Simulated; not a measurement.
# S4Si4Dy4, PBE +U: a self-consistent calculation at fixed positions

Program: an electronic-structure code (development build), plane waves with its own PAW datasets. The cell is a known structure type with other elements put in, then strained and with its atoms displaced. It was generated, and needn't be a real material.

## Input

Lengths are in Å, energies in eV and positions fractional. Keys for the starting density, mixing and convergence are left out.

```yaml
crystal:
  lattice:
    - [7.430225, 0.010623, -0.016865]
    - [0.005312, 3.705593, 0.005054]
    - [-0.018546, 0.011116, 8.187847]
  atoms:
    - { symbol: S, position: [0.002152, 0.010932, 0.998306] }
    - { symbol: S, position: [0.499439, 0.993623, 0.993791] }
    - { symbol: S, position: [0.254033, 0.504439, 0.000869] }
    - { symbol: S, position: [0.752144, 0.50654, 0.99819] }
    - { symbol: Si, position: [0.996053, 0.494137, 0.633323] }
    - { symbol: Si, position: [0.495028, 0.493257, 0.634128] }
    - { symbol: Si, position: [0.254063, 0.979745, 0.366186] }
    - { symbol: Si, position: [0.748174, 0.009753, 0.363648] }
    - { symbol: Dy, position: [0.997513, 0.498948, 0.289545], spin: 5.0 }
    - { symbol: Dy, position: [0.498387, 0.495473, 0.278866], spin: -5.0 }
    - { symbol: Dy, position: [0.246411, 0.994208, 0.711333], spin: -5.0 }
    - { symbol: Dy, position: [0.749964, 0.009846, 0.720022], spin: 5.0 }
kpoints:
  mp_grid: { grid: [3, 5, 3], shift: [0.0, 0.0, 0.5] }
magnetization:
  spin_polarized: true
scf:
  occupations: { method: fermi_dirac }
hamiltonian:
  pseudopotentials: { kind: paw }
  xc: pbe
  hubbard:
    sites: [{ species: Dy, l: f, u_eff: 2.74 }]
    projectors: all-electron-ortho-atomic
basis:
  ecutwfc: 420
```

## Result

- Free energy: -48573.1897 eV per cell, -4047.7658 eV per atom (its zero depends on the PAW datasets)
- Energy extrapolated to zero smearing: -48573.0418 eV per cell
- Valence electrons: 120
- k-points at the start of the run: 23
- Spin: collinear
- Total spin moment of the cell: about 0.0 μB

Electrons near each atom are the smooth valence density's integral over a sphere (radii in Å: S 1.32, Si 1.40, Dy 1.40). The spheres may overlap, only waves up to 11 Å⁻¹ are summed, and the values aren't ionic charges. The spin moments are the program's own, from other spheres that don't overlap.

| Atom | Electrons | Spin moment, μB |
|---|---|---|
| S 1 | 5.21 | 0.00 |
| S 2 | 5.23 | 0.00 |
| S 3 | 5.21 | 0.00 |
| S 4 | 5.22 | 0.00 |
| Si 5 | 3.40 | -0.01 |
| Si 6 | 3.35 | 0.01 |
| Si 7 | 3.38 | 0.01 |
| Si 8 | 3.37 | -0.01 |
| Dy 9 | 18.01 | 4.93 |
| Dy 10 | 18.02 | -4.93 |
| Dy 11 | 18.03 | -4.94 |
| Dy 12 | 18.01 | 4.93 |

Long-wave Fourier components of the smooth valence density, as its integral over the cell times exp(-iG·r), in electrons:

| h k l | d, Å | Re | Im |
|---|---|---|---|
| 0 0 1 | 8.188 | -3.51 | 0.26 |
| 1 0 0 | 7.430 | 0.23 | 0.00 |
| 1 0 -1 | 5.515 | -1.06 | 0.28 |
| 1 0 1 | 5.490 | -1.35 | 1.41 |
| 0 0 2 | 4.094 | -40.7 | 0.37 |
| 2 0 0 | 3.715 | 0.00 | 0.55 |
| 0 1 0 | 3.706 | -0.05 | -0.76 |
| 1 0 -2 | 3.592 | 2.11 | -2.14 |
| 1 0 2 | 3.579 | -1.05 | 0.50 |
| 2 0 -1 | 3.389 | -1.20 | 48.5 |
| 0 1 1 | 3.379 | 0.05 | 48.9 |
| 2 0 1 | 3.377 | 1.19 | -48.4 |
| 0 1 -1 | 3.373 | -0.03 | -48.3 |
| 1 1 0 | 3.320 | 1.83 | -0.14 |

This state isn't known to be the ground state. An open f shell has many self-consistent states, and a run often ends in a higher one.
